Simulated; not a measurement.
# Bi10Cd5, r2SCAN: a self-consistent calculation at fixed positions

Program: an electronic-structure code (development build), plane waves with its own PAW datasets. The cell is a known structure type with other elements put in, at an estimated volume, with no exact symmetry. It was generated, and needn't be a real material.

## Input

Lengths are in Å, energies in eV and positions fractional. Keys for the starting density, mixing and convergence are left out.

```yaml
crystal:
  lattice:
    - [3.97084502, 0.13757833, -0.02451457]
    - [-1.86627622, 3.37130502, 0.04936277]
    - [-2.14330869, 1.42326216, 31.46064304]
  atoms:
    - { symbol: Bi, position: [0.333699, 0.623961, 0.05965] }
    - { symbol: Bi, position: [0.719158, 0.383792, 0.942939] }
    - { symbol: Cd, position: [0.987038, 0.981604, 0.003049] }
    - { symbol: Bi, position: [0.075273, 0.890399, 0.249491] }
    - { symbol: Bi, position: [0.909753, 0.057441, 0.751344] }
    - { symbol: Bi, position: [0.764936, 0.198694, 0.348356] }
    - { symbol: Bi, position: [0.24168, 0.783613, 0.652507] }
    - { symbol: Cd, position: [0.491379, 0.575248, 0.385341] }
    - { symbol: Cd, position: [0.496755, 0.455727, 0.601422] }
    - { symbol: Bi, position: [0.136083, 0.86982, 0.448292] }
    - { symbol: Bi, position: [0.972874, 0.164649, 0.552268] }
    - { symbol: Bi, position: [0.737798, 0.285143, 0.146731] }
    - { symbol: Bi, position: [0.276975, 0.659395, 0.847047] }
    - { symbol: Cd, position: [0.419267, 0.669768, 0.192764] }
    - { symbol: Cd, position: [0.607956, 0.373479, 0.799355] }
kpoints:
  mp_grid: { grid: [5, 5, 1], shift: [0.0, 0.5, 0.5] }
magnetization:
  spin_polarized: false
scf:
  occupations: { method: fermi_dirac, width: 0.0437 }
  lower_state_search: "off"
hamiltonian:
  pseudopotentials: { kind: paw }
  xc: r2scan
basis:
  ecutwfc: 500
```

## Result

- Free energy: -165441.8507 eV per cell, -11029.4567 eV per atom (its zero depends on the PAW datasets)
- Energy extrapolated to zero smearing: -165441.8280 eV per cell
- Valence electrons: 250
- k-points at the start of the run: 13
- Spin: not polarised

Electrons near each atom are the smooth valence density's integral over a sphere (radii in Å: Bi 1.40, Cd 1.40). The spheres may overlap, only waves up to 11 Å⁻¹ are summed, and the values aren't ionic charges.

| Atom | Electrons |
|---|---|
| Bi 1 | 12.82 |
| Bi 2 | 12.80 |
| Cd 3 | 18.88 |
| Bi 4 | 12.81 |
| Bi 5 | 12.91 |
| Bi 6 | 13.11 |
| Bi 7 | 12.89 |
| Cd 8 | 19.23 |
| Cd 9 | 19.21 |
| Bi 10 | 12.74 |
| Bi 11 | 12.95 |
| Bi 12 | 12.96 |
| Bi 13 | 12.91 |
| Cd 14 | 19.11 |
| Cd 15 | 19.18 |

Long-wave Fourier components of the smooth valence density, as its integral over the cell times exp(-iG·r), in electrons:

| h k l | d, Å | Re | Im |
|---|---|---|---|
| 0 0 1 | 31.428 | 2.13 | -1.13 |
| 0 0 2 | 15.714 | -5.87 | -2.17 |
| 0 0 3 | 10.476 | 0.97 | -3.37 |
| 0 0 4 | 7.857 | -12.4 | -8.12 |
| 0 0 5 | 6.286 | 81.5 | 10.2 |
| 0 0 6 | 5.238 | 4.30 | -1.87 |
| 0 0 7 | 4.490 | -12.5 | -2.52 |
| 0 0 8 | 3.929 | 1.04 | 0.80 |
| 1 0 0 | 3.538 | -15.6 | -1.23 |
| 1 0 -1 | 3.531 | 11.6 | 6.40 |
| 1 0 1 | 3.501 | 3.38 | 11.2 |
| 0 0 9 | 3.492 | -6.00 | -13.4 |
| 1 0 -2 | 3.480 | 34.9 | -4.91 |
| 0 1 1 | 3.430 | 20.1 | -3.87 |

This state isn't known to be the ground state.
